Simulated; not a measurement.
# Ga4Se8Rb2Cu2, a composed functional: a self-consistent calculation at fixed positions

Program: an electronic-structure code (development build), plane waves with its own PAW datasets. The cell is a known structure type with other elements put in, then strained and with its atoms displaced. It was generated, and needn't be a real material.

## Input

Lengths are in Å, energies in eV and positions fractional. Keys for the starting density, mixing and convergence are left out.

```yaml
crystal:
  lattice:
    - [4.01994, 0.017954, 0.062598]
    - [1.979312, -6.857152, 0.065016]
    - [-0.216939, 0.06843, -14.120216]
  atoms:
    - { symbol: Ga, position: [0.344283, 0.271155, 0.940435] }
    - { symbol: Ga, position: [0.618446, 0.739795, 0.433599] }
    - { symbol: Ga, position: [0.640603, 0.718593, 0.06924] }
    - { symbol: Ga, position: [0.376217, 0.268266, 0.559767] }
    - { symbol: Se, position: [0.994191, 0.990306, 0.001595] }
    - { symbol: Se, position: [0.992185, 0.003737, 0.500397] }
    - { symbol: Rb, position: [0.119055, 0.779535, 0.756393] }
    - { symbol: Rb, position: [0.870985, 0.22829, 0.24416] }
    - { symbol: Se, position: [0.434275, 0.141464, 0.743565] }
    - { symbol: Se, position: [0.558174, 0.868718, 0.251827] }
    - { symbol: Se, position: [0.248487, 0.473968, 0.391446] }
    - { symbol: Se, position: [0.743685, 0.514481, 0.884666] }
    - { symbol: Se, position: [0.746984, 0.519852, 0.610794] }
    - { symbol: Se, position: [0.261878, 0.474991, 0.107493] }
    - { symbol: Cu, position: [0.826035, 0.319968, 0.745961] }
    - { symbol: Cu, position: [0.168312, 0.667889, 0.243913] }
kpoints:
  mp_grid: { grid: [5, 3, 2], shift: [0.5, 0.5, 0.5] }
magnetization:
  spin_polarized: false
scf:
  occupations: { method: fermi_dirac, width: 0.02 }
  lower_state_search: "off"
hamiltonian:
  pseudopotentials: { kind: paw }
  xc: { exchange: rpbe, correlation: pbe }
basis:
  ecutwfc: 420
```

## Result

- Free energy: -78770.2845 eV per cell, -4923.1428 eV per atom (its zero depends on the PAW datasets)
- Energy extrapolated to zero smearing: -78770.2768 eV per cell
- Valence electrons: 236
- k-points at the start of the run: 15
- Spin: not polarised

Electrons near each atom are the smooth valence density's integral over a sphere (radii in Å: Ga 1.40, Se 1.40, Rb 1.40, Cu 1.40). The spheres may overlap, only waves up to 11 Å⁻¹ are summed, and the values aren't ionic charges.

| Atom | Electrons |
|---|---|
| Ga 1 | 11.59 |
| Ga 2 | 11.57 |
| Ga 3 | 11.63 |
| Ga 4 | 11.62 |
| Se 5 | 14.79 |
| Se 6 | 14.82 |
| Rb 7 | 7.54 |
| Rb 8 | 7.53 |
| Se 9 | 15.10 |
| Se 10 | 15.06 |
| Se 11 | 14.97 |
| Se 12 | 15.01 |
| Se 13 | 15.00 |
| Se 14 | 15.08 |
| Cu 15 | 18.77 |
| Cu 16 | 18.63 |

Long-wave Fourier components of the smooth valence density, as its integral over the cell times exp(-iG·r), in electrons:

| h k l | d, Å | Re | Im |
|---|---|---|---|
| 0 0 1 | 14.115 | -0.24 | -0.56 |
| 0 0 2 | 7.057 | -7.04 | -3.57 |
| 0 1 0 | 6.866 | -29.6 | -2.35 |
| 0 1 -1 | 6.198 | -53.9 | 1.88 |
| 0 1 1 | 6.150 | 50.0 | 2.09 |
| 0 1 -2 | 4.946 | 10.4 | -1.37 |
| 0 1 2 | 4.897 | 8.26 | 0.60 |
| 0 0 3 | 4.705 | -1.22 | -2.70 |
| 0 1 -3 | 3.899 | 6.79 | -3.43 |
| 1 0 0 | 3.866 | -3.34 | 0.24 |
| 0 1 3 | 3.863 | -3.39 | -2.73 |
| 1 1 0 | 3.847 | -2.20 | 1.66 |
| 1 0 -1 | 3.755 | 33.4 | -2.43 |
| 1 1 -1 | 3.743 | -27.4 | -1.50 |

This state isn't known to be the ground state.
